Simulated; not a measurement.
# YRbSe2, PBEsol: a self-consistent calculation at fixed positions

Program: an electronic-structure code (development build), plane waves with its own PAW datasets. The cell is a known structure type with other elements put in, at an estimated volume. It was generated, and needn't be a real material.

## Input

Lengths are in Å, energies in eV and positions fractional. Keys for the starting density, mixing and convergence are left out.

```yaml
crystal:
  lattice:
    - [4.124561, 0.0, 0.0]
    - [-2.06228, 3.571982, 0.0]
    - [-2.06228, 1.190661, 7.75971]
  atoms:
    - { symbol: "Y", position: [0.5, 0.5, 0.5] }
    - { symbol: Rb, position: [0.0, 0.0, 0.0] }
    - { symbol: Se, position: [0.2309, 0.7691, 0.6927] }
    - { symbol: Se, position: [0.7691, 0.2309, 0.3073] }
kpoints:
  mp_grid: { grid: [5, 5, 3], shift: [0.0, 0.0, 0.0] }
magnetization:
  spin_polarized: false
scf:
  occupations: { method: fermi_dirac, width: 0.0396 }
  lower_state_search: "off"
hamiltonian:
  pseudopotentials: { kind: paw }
  xc: pbesol
basis:
  ecutwfc: 420
```

## Result

- Free energy: -17867.4572 eV per cell, -4466.8643 eV per atom (its zero depends on the PAW datasets)
- Energy extrapolated to zero smearing: -17867.4572 eV per cell
- Valence electrons: 52
- k-points at the start of the run: 24
- Spin: not polarised

Electrons near each atom are the smooth valence density's integral over a sphere (radii in Å: Y 1.40, Rb 1.40, Se 1.40). The spheres may overlap, only waves up to 11 Å⁻¹ are summed, and the values aren't ionic charges.

| Atom | Electrons |
|---|---|
| Y 1 | 8.86 |
| Rb 2 | 7.50 |
| Se 3 | 15.15 |
| Se 4 | 15.15 |

Long-wave Fourier components of the smooth valence density, as its integral over the cell times exp(-iG·r), in electrons:

| h k l | d, Å | Re | Im |
|---|---|---|---|
| 0 0 1 | 7.760 | -12.4 | 0.00 |
| 0 0 2 | 3.880 | -6.93 | 0.00 |
| 1 0 0 | 3.531 | 1.78 | 0.00 |
| 1 -1 -1 | 3.531 | 1.78 | 0.00 |
| 0 1 0 | 3.531 | 1.78 | 0.00 |
| 1 0 -1 | 3.415 | -12.2 | 0.00 |
| 1 -1 0 | 3.415 | -12.2 | 0.00 |
| 0 1 1 | 3.415 | -12.2 | 0.00 |
| 1 0 1 | 3.044 | 29.2 | 0.00 |
| 1 -1 -2 | 3.044 | 29.2 | 0.00 |
| 0 1 -1 | 3.044 | 29.2 | 0.00 |
| 0 1 2 | 2.834 | 10.8 | 0.00 |
| 1 0 -2 | 2.834 | 10.8 | 0.00 |
| 1 -1 1 | 2.834 | 10.8 | 0.00 |

This state isn't known to be the ground state.
